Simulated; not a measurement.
# H2YPdO8, a composed functional: a self-consistent calculation at fixed positions

Program: an electronic-structure code (development build), plane waves with its own PAW datasets. The cell is a known structure type with other elements put in, at an estimated volume, with no exact symmetry. It was generated, and needn't be a real material.

## Input

Lengths are in Å, energies in eV and positions fractional. Keys for the starting density, mixing and convergence are left out.

```yaml
crystal:
  lattice:
    - [5.593403, 0.0, 0.0]
    - [-2.110471, 5.284575, 0.0]
    - [-0.234482, -2.027366, 4.269917]
  atoms:
    - { symbol: H, position: [0.0378, 0.6125, 0.3775] }
    - { symbol: H, position: [0.3828, 0.5789, 0.8749] }
    - { symbol: "Y", position: [0.7507, 0.1037, 0.7059] }
    - { symbol: Pd, position: [0.2038, 0.0928, 0.1258] }
    - { symbol: O, position: [0.9192, 0.8457, 0.5909] }
    - { symbol: O, position: [0.792, 0.3602, 0.0704] }
    - { symbol: O, position: [0.3832, 0.7773, 0.6526] }
    - { symbol: O, position: [0.2654, 0.4094, 0.0999] }
    - { symbol: O, position: [0.0349, 0.3938, 0.5848] }
    - { symbol: O, position: [0.2332, 0.82, 0.1969] }
    - { symbol: O, position: [0.4926, 0.3578, 0.6294] }
    - { symbol: O, position: [0.6829, 0.844, 0.087] }
kpoints:
  mp_grid: { grid: [4, 4, 4], shift: [0.0, 0.5, 0.0] }
magnetization:
  spin_polarized: false
scf:
  occupations: { method: fermi_dirac }
  lower_state_search: "off"
hamiltonian:
  pseudopotentials: { kind: paw }
  xc: { exchange: r2scan, correlation: pbe }
basis:
  ecutwfc: 500
```

## Result

- Free energy: -15395.3782 eV per cell, -1282.9482 eV per atom (its zero depends on the PAW datasets)
- Energy extrapolated to zero smearing: -15395.1443 eV per cell
- Valence electrons: 79
- k-points at the start of the run: 32
- Spin: not polarised

Electrons near each atom are the smooth valence density's integral over a sphere (radii in Å: H 0.66, Y 1.40, Pd 1.40, O 0.95). The spheres may overlap, only waves up to 11 Å⁻¹ are summed, and the values aren't ionic charges.

| Atom | Electrons |
|---|---|
| H 1 | 0.35 |
| H 2 | 0.36 |
| Y 3 | 10.17 |
| Pd 4 | 17.78 |
| O 5 | 5.50 |
| O 6 | 5.68 |
| O 7 | 5.36 |
| O 8 | 5.53 |
| O 9 | 5.38 |
| O 10 | 5.51 |
| O 11 | 5.31 |
| O 12 | 5.28 |

Long-wave Fourier components of the smooth valence density, as its integral over the cell times exp(-iG·r), in electrons:

| h k l | d, Å | Re | Im |
|---|---|---|---|
| 1 0 0 | 5.066 | 4.35 | -9.67 |
| 0 1 0 | 4.774 | 11.0 | -7.58 |
| 1 -1 0 | 4.566 | 3.65 | 1.74 |
| 0 0 1 | 4.270 | 7.42 | -2.26 |
| 0 1 -1 | 4.202 | 5.80 | -1.50 |
| 1 0 -1 | 3.692 | 14.8 | -2.42 |
| 1 -1 1 | 3.509 | -4.06 | -10.7 |
| 1 1 -1 | 3.015 | 8.51 | -17.7 |
| 1 0 1 | 2.958 | -14.4 | -10.0 |
| 1 1 0 | 2.914 | 1.81 | -4.43 |
| 1 -1 -1 | 2.835 | 13.9 | 3.26 |
| 2 -1 0 | 2.773 | -7.74 | -9.26 |
| 1 -2 1 | 2.713 | 6.53 | -9.15 |
| 0 1 1 | 2.665 | 4.17 | -8.58 |

This state isn't known to be the ground state.
